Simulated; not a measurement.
# Na6Al2P4, a composed functional: a self-consistent calculation at fixed positions

Program: an electronic-structure code (development build), plane waves with its own PAW datasets. The cell is a slab in vacuum. It was generated, and needn't be a real material.

## Input

Lengths are in Å, energies in eV and positions fractional. Keys for the starting density, mixing and convergence are left out.

```yaml
crystal:
  lattice:
    - [6.601215, 0.0, 0.0]
    - [-3.299483, 7.074719, 0.0]
    - [0.0, 0.0, 14.767537]
  atoms:
    - { symbol: Na, position: [0.483303, 0.962345, 0.035787] }
    - { symbol: Na, position: [0.388311, 0.79319, 0.222039] }
    - { symbol: Al, position: [0.977016, 0.956318, 0.04025] }
    - { symbol: Al, position: [0.889595, 0.780976, 0.223654] }
    - { symbol: P, position: [0.133003, 0.865403, 0.349003] }
    - { symbol: P, position: [0.569548, 0.536045, 0.274028] }
    - { symbol: P, position: [0.048015, 0.704341, 0.091381] }
    - { symbol: P, position: [0.829539, 0.04435, 0.165826] }
    - { symbol: Na, position: [0.58166, 0.556042, 0.05933] }
    - { symbol: Na, position: [0.286244, 0.195999, 0.19881] }
    - { symbol: Na, position: [0.998692, 0.375702, 0.016791] }
    - { symbol: Na, position: [0.868191, 0.387725, 0.242696] }
kpoints:
  mp_grid: { grid: [3, 3, 1], shift: [0.0, 0.5, 0.0] }
magnetization:
  spin_polarized: false
scf:
  occupations: { method: fermi_dirac }
  lower_state_search: "off"
hamiltonian:
  pseudopotentials: { kind: paw }
  xc:
    exchange: { pbe: { weight: 1.0, kappa: 0.744, mu: 0.1067 } }
    correlation: pbe
basis:
  ecutwfc: 420
```

## Result

- Free energy: -12802.9341 eV per cell, -1066.9112 eV per atom (its zero depends on the PAW datasets)
- Energy extrapolated to zero smearing: -12802.7787 eV per cell
- Valence electrons: 80
- k-points at the start of the run: 5
- Spin: not polarised

Electrons near each atom are the smooth valence density's integral over a sphere (radii in Å: Na 1.40, Al 1.40, P 1.39). The spheres may overlap, only waves up to 11 Å⁻¹ are summed, and the values aren't ionic charges.

| Atom | Electrons |
|---|---|
| Na 1 | 8.28 |
| Na 2 | 8.38 |
| Al 3 | 2.10 |
| Al 4 | 2.44 |
| P 5 | 4.11 |
| P 6 | 4.30 |
| P 7 | 4.54 |
| P 8 | 4.52 |
| Na 9 | 8.25 |
| Na 10 | 8.31 |
| Na 11 | 8.24 |
| Na 12 | 8.28 |

Long-wave Fourier components of the smooth valence density, as the integral over the cell of the density times exp(-iG·r), in electrons:

| h k l | d, Å | Re | Im |
|---|---|---|---|
| 0 0 1 | 14.768 | 36.2 | -51.0 |
| 0 0 2 | 7.384 | -7.07 | -24.0 |
| 0 1 0 | 7.075 | -2.67 | 3.79 |
| 0 1 1 | 6.380 | 0.78 | 0.46 |
| 0 1 -1 | 6.380 | -4.85 | -2.13 |
| 1 0 0 | 5.983 | -1.15 | -1.40 |
| 1 -1 0 | 5.982 | -7.79 | -1.22 |
| 1 0 1 | 5.545 | -4.78 | 4.22 |
| 1 0 -1 | 5.545 | 0.12 | 0.56 |
| 1 -1 1 | 5.544 | -8.86 | 8.47 |
| 1 -1 -1 | 5.544 | -1.19 | 3.09 |
| 0 1 2 | 5.108 | -0.93 | 0.63 |
| 0 1 -2 | 5.108 | 0.20 | 1.77 |
| 0 0 3 | 4.923 | 6.41 | 3.27 |

This state isn't known to be the ground state.
